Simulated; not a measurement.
# Pb4S4H2Cd2, PBE with spin-orbit coupling: a self-consistent calculation at fixed positions

Program: an electronic-structure code (development build), plane waves with its own PAW datasets. The cell is a known structure type with other elements put in, then strained and with its atoms displaced. It was generated, and needn't be a real material.

## Input

Lengths are in Å, energies in eV and positions fractional. Keys for the starting density, mixing and convergence are left out.

```yaml
crystal:
  lattice:
    - [-0.042029, 4.111368, -0.003716]
    - [6.825503, -2.126002, 0.041326]
    - [3.301538, -0.026518, -8.963406]
  atoms:
    - { symbol: Pb, position: [0.648607, 0.302334, 0.459213] }
    - { symbol: Pb, position: [0.329807, 0.712446, 0.534784] }
    - { symbol: Pb, position: [0.679271, 0.321047, 0.878168] }
    - { symbol: Pb, position: [0.313555, 0.651835, 0.149917] }
    - { symbol: S, position: [0.761101, 0.481401, 0.621729] }
    - { symbol: S, position: [0.258506, 0.496392, 0.388035] }
    - { symbol: S, position: [0.722266, 0.491105, 0.17126] }
    - { symbol: S, position: [0.278031, 0.518838, 0.829191] }
    - { symbol: H, position: [0.675567, 0.37133, 0.122047] }
    - { symbol: H, position: [0.283712, 0.618319, 0.888109] }
    - { symbol: Cd, position: [0.489079, 0.992724, 0.763337] }
    - { symbol: Cd, position: [0.487195, 0.00879, 0.225126] }
kpoints:
  mp_grid: { grid: [5, 3, 2], shift: [0.0, 0.0, 0.5] }
magnetization:
  noncollinear: true
  spin_orbit: true
scf:
  occupations: { method: fermi_dirac }
hamiltonian:
  pseudopotentials: { kind: paw_fr }
  xc: pbe
basis:
  ecutwfc: 420
```

## Result

- Free energy: -67917.7564 eV per cell, -5659.8130 eV per atom (its zero depends on the PAW datasets)
- Energy extrapolated to zero smearing: -67917.6883 eV per cell
- Valence electrons: 122
- k-points at the start of the run: 15
- Spin: spinor wavefunctions, with every site's spin moment under 0.01 μB

Electrons near each atom are the smooth valence density's integral over a sphere (radii in Å: Pb 1.40, S 1.32, H 0.66, Cd 1.40). The spheres may overlap, only waves up to 11 Å⁻¹ are summed, and the values aren't ionic charges.

| Atom | Electrons |
|---|---|
| Pb 1 | 12.51 |
| Pb 2 | 12.35 |
| Pb 3 | 12.45 |
| Pb 4 | 12.74 |
| S 5 | 5.91 |
| S 6 | 6.09 |
| S 7 | 6.26 |
| S 8 | 6.13 |
| H 9 | 1.11 |
| H 10 | 1.17 |
| Cd 11 | 18.72 |
| Cd 12 | 18.74 |

Long-wave Fourier components of the smooth valence density, as its integral over the cell times exp(-iG·r), in electrons:

| h k l | d, Å | Re | Im |
|---|---|---|---|
| 0 0 1 | 8.982 | -5.16 | -1.60 |
| 0 1 0 | 6.398 | -3.55 | -1.31 |
| 0 1 1 | 6.326 | 11.5 | 0.50 |
| 0 1 -1 | 4.533 | -1.61 | -3.65 |
| 0 0 2 | 4.491 | -19.8 | -1.21 |
| 0 1 2 | 4.457 | -7.97 | -4.01 |
| 1 -1 0 | 3.937 | -54.9 | -3.18 |
| 1 0 0 | 3.891 | -50.6 | -3.22 |
| 1 -1 -1 | 3.751 | -2.79 | 1.59 |
| 1 0 1 | 3.716 | -6.79 | 2.31 |
| 1 -1 1 | 3.476 | 4.65 | -1.13 |
| 1 0 -1 | 3.441 | 6.35 | 0.56 |
| 0 2 1 | 3.401 | -0.10 | -3.28 |
| 0 1 -2 | 3.200 | -45.8 | -0.32 |

This state isn't known to be the ground state.
